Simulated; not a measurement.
# Bi2Sb2O7, r2SCAN with spin-orbit coupling: a self-consistent calculation at fixed positions

Program: an electronic-structure code (development build), plane waves with its own PAW datasets. The cell is a crystal's, with a point defect. It was generated, and needn't be a real material.

## Input

Lengths are in Å, energies in eV and positions fractional. Keys for the starting density, mixing and convergence are left out.

```yaml
crystal:
  lattice:
    - [-0.032222, 4.748469, -0.020231]
    - [5.725024, -0.036009, 0.083497]
    - [-1.771081, 2.408774, -5.867825]
  atoms:
    - { symbol: Bi, position: [0.762573, 0.746624, 0.502794] }
    - { symbol: Bi, position: [0.233582, 0.259064, 0.51036] }
    - { symbol: Sb, position: [0.002018, 0.003515, 0.000841] }
    - { symbol: Sb, position: [0.4993, 0.500962, 0.004645] }
    - { symbol: O, position: [0.179427, 0.542732, 0.31788] }
    - { symbol: O, position: [0.011542, 0.032103, 0.305512] }
    - { symbol: O, position: [0.811954, 0.464063, 0.689538] }
    - { symbol: O, position: [0.359315, 0.183474, 0.87911] }
    - { symbol: O, position: [0.731484, 0.323679, 0.124446] }
    - { symbol: O, position: [0.654311, 0.820027, 0.122397] }
    - { symbol: O, position: [0.274026, 0.677982, 0.875583] }
kpoints:
  mp_grid: { grid: [4, 4, 3], shift: [0.0, 0.0, 0.0] }
magnetization:
  noncollinear: true
  spin_orbit: true
scf:
  occupations: { method: gaussian, width: 0.0413 }
hamiltonian:
  pseudopotentials: { kind: paw_fr }
  xc: r2scan
total_charge: -1
basis:
  ecutwfc: 500
```

## Result

- Free energy: -41694.5754 eV per cell, -3790.4159 eV per atom (its zero depends on the PAW datasets)
- Energy extrapolated to zero smearing: -41694.5741 eV per cell
- Valence electrons: 103
- k-points at the start of the run: 26
- Spin: spinor wavefunctions, with every site's spin moment under 0.01 μB

Electrons near each atom are the smooth valence density's integral over a sphere (radii in Å: Bi 1.40, Sb 1.40, O 0.95). The spheres may overlap, only waves up to 11 Å⁻¹ are summed, and the values aren't ionic charges.

| Atom | Electrons |
|---|---|
| Bi 1 | 12.85 |
| Bi 2 | 12.85 |
| Sb 3 | 13.69 |
| Sb 4 | 13.81 |
| O 5 | 5.81 |
| O 6 | 5.78 |
| O 7 | 5.81 |
| O 8 | 5.80 |
| O 9 | 5.78 |
| O 10 | 5.80 |
| O 11 | 5.77 |

Long-wave Fourier components of the smooth valence density, as its integral over the cell times exp(-iG·r), in electrons:

| h k l | d, Å | Re | Im |
|---|---|---|---|
| 0 0 1 | 5.831 | 10.4 | -4.55 |
| 0 1 0 | 5.460 | -6.40 | -0.99 |
| 0 1 -1 | 4.764 | 1.19 | 4.79 |
| 1 0 1 | 4.410 | -6.38 | -4.86 |
| 1 0 0 | 4.385 | 3.71 | -0.06 |
| 1 -1 1 | 3.658 | 9.53 | -4.64 |
| 1 1 0 | 3.607 | 4.23 | -1.23 |
| 0 1 1 | 3.495 | 4.32 | -4.38 |
| 1 -1 0 | 3.258 | 31.0 | 0.97 |
| 1 1 1 | 3.241 | 37.7 | -4.99 |
| 1 0 2 | 3.020 | 16.8 | 2.83 |
| 1 0 -1 | 2.996 | -12.7 | 4.49 |
| 0 1 -2 | 2.970 | 3.78 | -2.56 |
| 1 -1 2 | 2.961 | 30.5 | 0.96 |

This state isn't known to be the ground state.
